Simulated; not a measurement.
# Cu4S8Y4, r2SCAN: a self-consistent calculation at fixed positions

Program: an electronic-structure code (development build), plane waves with its own PAW datasets. The cell is a slab in vacuum. It was generated, and needn't be a real material.

## Input

Lengths are in Å, energies in eV and positions fractional. Keys for the starting density, mixing and convergence are left out.

```yaml
crystal:
  lattice:
    - [6.558621, 0.0, 0.0]
    - [0.142238, 13.03719, 0.0]
    - [0.0, 0.0, 19.30602084]
  atoms:
    - { symbol: Cu, position: [0.421779, 0.447206, 0.55972284], spin: 1.0 }
    - { symbol: Cu, position: [0.907446, 0.065853, 0.45527989], spin: 1.0 }
    - { symbol: Cu, position: [0.123169, 0.956398, 0.55452818], spin: 1.0 }
    - { symbol: Cu, position: [0.600736, 0.561332, 0.45303602], spin: 1.0 }
    - { symbol: S, position: [0.747799, 0.464323, 0.54901467] }
    - { symbol: S, position: [0.263009, 0.051326, 0.44945352] }
    - { symbol: S, position: [0.745709, 0.969088, 0.55108672] }
    - { symbol: S, position: [0.239376, 0.539393, 0.45881965] }
    - { symbol: "Y", position: [0.507304, 0.132462, 0.55735588] }
    - { symbol: "Y", position: [0.017908, 0.366315, 0.45038953] }
    - { symbol: "Y", position: [0.018455, 0.636603, 0.54292331] }
    - { symbol: "Y", position: [0.517089, 0.87037, 0.45567823] }
    - { symbol: S, position: [0.248229, 0.306378, 0.55415035] }
    - { symbol: S, position: [0.730573, 0.208015, 0.44027716] }
    - { symbol: S, position: [0.292633, 0.781392, 0.55567533] }
    - { symbol: S, position: [0.771966, 0.699966, 0.45398742] }
kpoints:
  mp_grid: { grid: [3, 2, 1], shift: [0.5, 0.0, 0.0] }
magnetization:
  spin_polarized: true
scf:
  occupations: { method: gaussian, width: 0.0286 }
hamiltonian:
  pseudopotentials: { kind: paw }
  xc: r2scan
efield:
  axis: 3
  dipole_correction: true
basis:
  ecutwfc: 500
```

## Result

- Free energy: -49225.0060 eV per cell, -3076.5629 eV per atom (its zero depends on the PAW datasets)
- Energy extrapolated to zero smearing: -49225.0060 eV per cell
- Valence electrons: 168
- k-points at the start of the run: 4
- Spin: collinear, with every site's spin moment under 0.01 μB

Electrons near each atom are the smooth valence density's integral over a sphere (radii in Å: Cu 1.40, S 1.32, Y 1.40). The spheres may overlap, only waves up to 11 Å⁻¹ are summed, and the values aren't ionic charges.

| Atom | Electrons |
|---|---|
| Cu 1 | 18.67 |
| Cu 2 | 18.54 |
| Cu 3 | 18.21 |
| Cu 4 | 18.57 |
| S 5 | 5.41 |
| S 6 | 5.30 |
| S 7 | 5.39 |
| S 8 | 5.45 |
| Y 9 | 8.68 |
| Y 10 | 8.71 |
| Y 11 | 8.91 |
| Y 12 | 8.70 |
| S 13 | 5.42 |
| S 14 | 5.34 |
| S 15 | 5.33 |
| S 16 | 5.50 |

Long-wave Fourier components of the smooth valence density, as its integral over the cell times exp(-iG·r), in electrons:

| h k l | d, Å | Re | Im |
|---|---|---|---|
| 0 0 1 | 19.306 | -157 | 3.39 |
| 0 1 0 | 13.037 | -0.83 | -1.92 |
| 0 1 1 | 10.804 | 0.73 | 1.40 |
| 0 1 -1 | 10.804 | 0.82 | 1.29 |
| 0 0 2 | 9.653 | 127 | -5.54 |
| 0 1 2 | 7.758 | -0.55 | 0.00 |
| 0 1 -2 | 7.758 | -0.64 | 0.35 |
| 1 0 0 | 6.558 | -3.96 | -1.01 |
| 0 2 0 | 6.519 | 50.9 | -6.94 |
| 0 0 3 | 6.435 | -85.5 | 5.64 |
| 1 0 1 | 6.210 | 17.0 | -2.30 |
| 1 0 -1 | 6.210 | -10.5 | 3.45 |
| 0 2 1 | 6.176 | -59.3 | 10.3 |
| 0 2 -1 | 6.176 | -37.0 | 3.64 |

This state isn't known to be the ground state.
